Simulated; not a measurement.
# PrCd7S8, r2SCAN +U: a self-consistent calculation at fixed positions

Program: an electronic-structure code (development build), plane waves with its own PAW datasets. The cell is a crystal's, with a point defect. It was generated, and needn't be a real material.

## Input

Lengths are in Å, energies in eV and positions fractional. Keys for the starting density, mixing and convergence are left out.

```yaml
crystal:
  lattice:
    - [0.0, 5.81043742, 5.81043742]
    - [5.81043742, 0.0, 5.81043742]
    - [5.81043742, 5.81043742, 0.0]
  atoms:
    - { symbol: Pr, position: [0.0, 0.0, 0.0], spin: 2.0 }
    - { symbol: Cd, position: [0.0, 0.0, 0.5] }
    - { symbol: Cd, position: [0.0, 0.5, 0.0] }
    - { symbol: Cd, position: [0.0, 0.5, 0.5] }
    - { symbol: Cd, position: [0.5, 0.0, 0.0] }
    - { symbol: Cd, position: [0.5, 0.0, 0.5] }
    - { symbol: Cd, position: [0.5, 0.5, 0.0] }
    - { symbol: Cd, position: [0.5, 0.5, 0.5] }
    - { symbol: S, position: [0.125, 0.125, 0.125] }
    - { symbol: S, position: [0.125, 0.125, 0.625] }
    - { symbol: S, position: [0.125, 0.625, 0.125] }
    - { symbol: S, position: [0.125, 0.625, 0.625] }
    - { symbol: S, position: [0.625, 0.125, 0.125] }
    - { symbol: S, position: [0.625, 0.125, 0.625] }
    - { symbol: S, position: [0.625, 0.625, 0.125] }
    - { symbol: S, position: [0.625, 0.625, 0.625] }
kpoints:
  mp_grid: { grid: [3, 3, 3], shift: [0.0, 0.0, 0.0] }
magnetization:
  spin_polarized: true
scf:
  occupations: { method: gaussian, width: 0.023 }
hamiltonian:
  pseudopotentials: { kind: paw }
  xc: r2scan
  hubbard:
    projectors: all-electron-ortho-atomic
    sites: [{ species: Pr, l: f, u_eff: 6.18 }]
basis:
  ecutwfc: 500
total_charge: 1
```

## Result

- Free energy: -72095.1889 eV per cell, -4505.9493 eV per atom (its zero depends on the PAW datasets)
- Energy extrapolated to zero smearing: -72095.1889 eV per cell
- Valence electrons: 200
- k-points at the start of the run: 14 (the crystal's symmetry wasn't imposed)
- Spin: collinear
- Total spin moment of the cell: about 2.0 μB

Electrons near each atom are the smooth valence density's integral over a sphere (radii in Å: Pr 1.40, Cd 1.40, S 1.32). The spheres may overlap, only waves up to 11 Å⁻¹ are summed, and the values aren't ionic charges. The spin moments are the program's own, from other spheres that don't overlap.

| Atom | Electrons | Spin moment, μB |
|---|---|---|
| Pr 1 | 10.63 | 1.93 |
| Cd 2 | 18.75 | 0.00 |
| Cd 3 | 18.75 | 0.00 |
| Cd 4 | 18.75 | 0.00 |
| Cd 5 | 18.75 | 0.00 |
| Cd 6 | 18.75 | 0.00 |
| Cd 7 | 18.75 | 0.00 |
| Cd 8 | 18.76 | 0.00 |
| S 9 | 5.51 | -0.01 |
| S 10 | 5.51 | -0.01 |
| S 11 | 5.51 | -0.01 |
| S 12 | 5.40 | 0.00 |
| S 13 | 5.51 | -0.01 |
| S 14 | 5.40 | 0.00 |
| S 15 | 5.40 | 0.00 |
| S 16 | 5.40 | 0.00 |

Eigenvalues of the Hubbard occupation matrices (spin up; spin down):

- Pr 1 4f: 0.01 0.01 0.01 0.01 0.02 1.00 1.00; 0.01 0.01 0.01 0.01 0.01 0.01 0.02

Long-wave Fourier components of the smooth valence density, as its integral over the cell times exp(-iG·r), in electrons:

| h k l | d, Å | Re | Im |
|---|---|---|---|
| 0 0 1 | 6.709 | -7.66 | 0.03 |
| 0 1 0 | 6.709 | -7.66 | 0.03 |
| 1 0 0 | 6.709 | -7.66 | 0.03 |
| 1 1 1 | 6.709 | -7.66 | -0.03 |
| 0 1 1 | 5.810 | -7.71 | 0.00 |
| 1 0 1 | 5.810 | -7.72 | 0.00 |
| 1 1 0 | 5.810 | -7.72 | 0.00 |
| 0 1 -1 | 4.109 | -7.86 | 0.00 |
| 1 0 -1 | 4.109 | -7.86 | 0.00 |
| 1 1 2 | 4.109 | -7.86 | 0.00 |
| 1 2 1 | 4.109 | -7.86 | 0.00 |
| 1 -1 0 | 4.109 | -7.86 | 0.00 |
| 2 1 1 | 4.109 | -7.86 | 0.00 |
| 0 1 2 | 3.504 | -7.91 | -0.05 |

This state isn't known to be the ground state. An open f shell has many self-consistent states, and a run often ends in a higher one.
